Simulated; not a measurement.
# Gd4Rb2CuS8, LDA: a self-consistent calculation at fixed positions

Program: an electronic-structure code (development build), plane waves with its own PAW datasets. The cell is a crystal's, with a point defect. It was generated, and needn't be a real material.

## Input

Lengths are in Å, energies in eV and positions fractional. Keys for the starting density, mixing and convergence are left out.

```yaml
crystal:
  lattice:
    - [3.814351, 0.006923, -0.046643]
    - [1.89532, -7.048644, 0.092997]
    - [0.160968, 0.23442, -13.157393]
  atoms:
    - { symbol: Gd, position: [0.371193, 0.277064, 0.927158] }
    - { symbol: Gd, position: [0.642593, 0.728466, 0.432554] }
    - { symbol: Gd, position: [0.629238, 0.74898, 0.060066] }
    - { symbol: Gd, position: [0.348245, 0.257001, 0.564035] }
    - { symbol: Rb, position: [0.110841, 0.771159, 0.756504] }
    - { symbol: Rb, position: [0.905125, 0.191384, 0.251026] }
    - { symbol: Cu, position: [0.824278, 0.347303, 0.755546] }
    - { symbol: S, position: [0.406276, 0.155443, 0.756018] }
    - { symbol: S, position: [0.54084, 0.86777, 0.251261] }
    - { symbol: S, position: [0.263018, 0.472264, 0.403875] }
    - { symbol: S, position: [0.747198, 0.547796, 0.898028] }
    - { symbol: S, position: [0.738514, 0.507842, 0.617074] }
    - { symbol: S, position: [0.274639, 0.47778, 0.108297] }
    - { symbol: S, position: [0.01957, 0.995622, 0.008465] }
    - { symbol: S, position: [0.990322, 8.6e-05, 0.499772] }
kpoints:
  mp_grid: { grid: [5, 3, 2], shift: [0.5, 0.5, 0.5] }
magnetization:
  spin_polarized: false
scf:
  occupations: { method: fermi_dirac }
  lower_state_search: "off"
hamiltonian:
  pseudopotentials: { kind: paw }
  xc: lda
total_charge: 1
basis:
  ecutwfc: 420
```

## Result

- Free energy: -56366.2898 eV per cell, -3757.7527 eV per atom (its zero depends on the PAW datasets)
- Energy extrapolated to zero smearing: -56364.7440 eV per cell
- Valence electrons: 156
- k-points at the start of the run: 15
- Spin: not polarised

Electrons near each atom are the smooth valence density's integral over a sphere (radii in Å: Gd 1.40, Rb 1.40, Cu 1.40, S 1.32). The spheres may overlap, only waves up to 11 Å⁻¹ are summed, and the values aren't ionic charges.

| Atom | Electrons |
|---|---|
| Gd 1 | 15.97 |
| Gd 2 | 15.84 |
| Gd 3 | 15.92 |
| Gd 4 | 15.94 |
| Rb 5 | 7.48 |
| Rb 6 | 7.49 |
| Cu 7 | 18.93 |
| S 8 | 5.49 |
| S 9 | 5.23 |
| S 10 | 5.30 |
| S 11 | 5.42 |
| S 12 | 5.41 |
| S 13 | 5.17 |
| S 14 | 5.27 |
| S 15 | 5.28 |

Long-wave Fourier components of the smooth valence density, as its integral over the cell times exp(-iG·r), in electrons:

| h k l | d, Å | Re | Im |
|---|---|---|---|
| 0 0 1 | 13.149 | 1.11 | 19.6 |
| 0 1 0 | 7.049 | -15.9 | -14.3 |
| 0 0 2 | 6.574 | 14.4 | 3.58 |
| 0 1 -1 | 6.303 | -31.3 | 15.4 |
| 0 1 1 | 6.126 | 30.9 | -11.5 |
| 0 1 -2 | 4.892 | 2.66 | 18.3 |
| 0 1 2 | 4.728 | 2.50 | 12.1 |
| 0 0 3 | 4.383 | -3.03 | -16.7 |
| 0 1 -3 | 3.781 | -35.3 | -5.09 |
| 1 0 0 | 3.684 | -16.4 | 11.9 |
| 1 1 0 | 3.679 | -18.8 | -13.8 |
| 0 1 3 | 3.666 | 35.9 | 14.2 |
| 1 0 1 | 3.578 | -0.32 | 7.78 |
| 1 1 1 | 3.556 | 0.25 | 6.76 |

This state isn't known to be the ground state.
